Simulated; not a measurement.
# Cl2O2Sm2, PBE: a self-consistent calculation at fixed positions

Program: an electronic-structure code (development build), plane waves with its own PAW datasets. The cell is a known structure type with other elements put in, at an estimated volume. It was generated, and needn't be a real material.

## Input

Lengths are in Å, energies in eV and positions fractional. Keys for the starting density, mixing and convergence are left out.

```yaml
crystal:
  lattice:
    - [3.821176, 0.0, 0.0]
    - [0.0, 3.821176, 0.0]
    - [0.0, 0.0, 7.655913]
  atoms:
    - { symbol: Cl, position: [0.5, 0.0, 0.655] }
    - { symbol: Cl, position: [0.0, 0.5, 0.345] }
    - { symbol: O, position: [0.0, 0.0, 0.0] }
    - { symbol: O, position: [0.5, 0.5, 0.0] }
    - { symbol: Sm, position: [0.5, 0.0, 0.1464] }
    - { symbol: Sm, position: [0.0, 0.5, 0.8536] }
kpoints:
  mp_grid: { grid: [5, 5, 3], shift: [0.0, 0.0, 0.0] }
magnetization:
  spin_polarized: false
scf:
  occupations: { method: fermi_dirac }
  lower_state_search: "off"
hamiltonian:
  pseudopotentials: { kind: paw }
  xc: pbe
basis:
  ecutwfc: 420
```

## Result

- Free energy: -19786.2498 eV per cell, -3297.7083 eV per atom (its zero depends on the PAW datasets)
- Energy extrapolated to zero smearing: -19785.5552 eV per cell
- Valence electrons: 58
- k-points at the start of the run: 12
- Spin: not polarised

Electrons near each atom are the smooth valence density's integral over a sphere (radii in Å: Cl 1.28, O 0.95, Sm 1.40). The spheres may overlap, only waves up to 11 Å⁻¹ are summed, and the values aren't ionic charges.

| Atom | Electrons |
|---|---|
| Cl 1 | 6.21 |
| Cl 2 | 6.21 |
| O 3 | 5.78 |
| O 4 | 5.78 |
| Sm 5 | 13.89 |
| Sm 6 | 13.89 |

Long-wave Fourier components of the smooth valence density, as its integral over the cell times exp(-iG·r), in electrons:

| h k l | d, Å | Re | Im |
|---|---|---|---|
| 0 0 1 | 7.656 | 21.6 | 0.00 |
| 0 0 2 | 3.828 | 1.29 | 0.00 |
| 0 1 1 | 3.419 | 0.00 | -8.48 |
| 0 1 -1 | 3.419 | 0.00 | 8.48 |
| 1 0 1 | 3.419 | 0.00 | 8.48 |
| 1 0 -1 | 3.419 | 0.00 | -8.48 |
| 0 1 2 | 2.704 | 0.00 | -20.6 |
| 0 1 -2 | 2.704 | 0.00 | 20.6 |
| 1 0 2 | 2.704 | 0.00 | 20.6 |
| 1 0 -2 | 2.704 | 0.00 | -20.6 |
| 1 1 0 | 2.702 | -13.0 | 0.00 |
| 1 -1 0 | 2.702 | -13.0 | 0.00 |
| 0 0 3 | 2.552 | -0.40 | 0.00 |
| 1 1 1 | 2.548 | 2.18 | 0.00 |

This state isn't known to be the ground state.
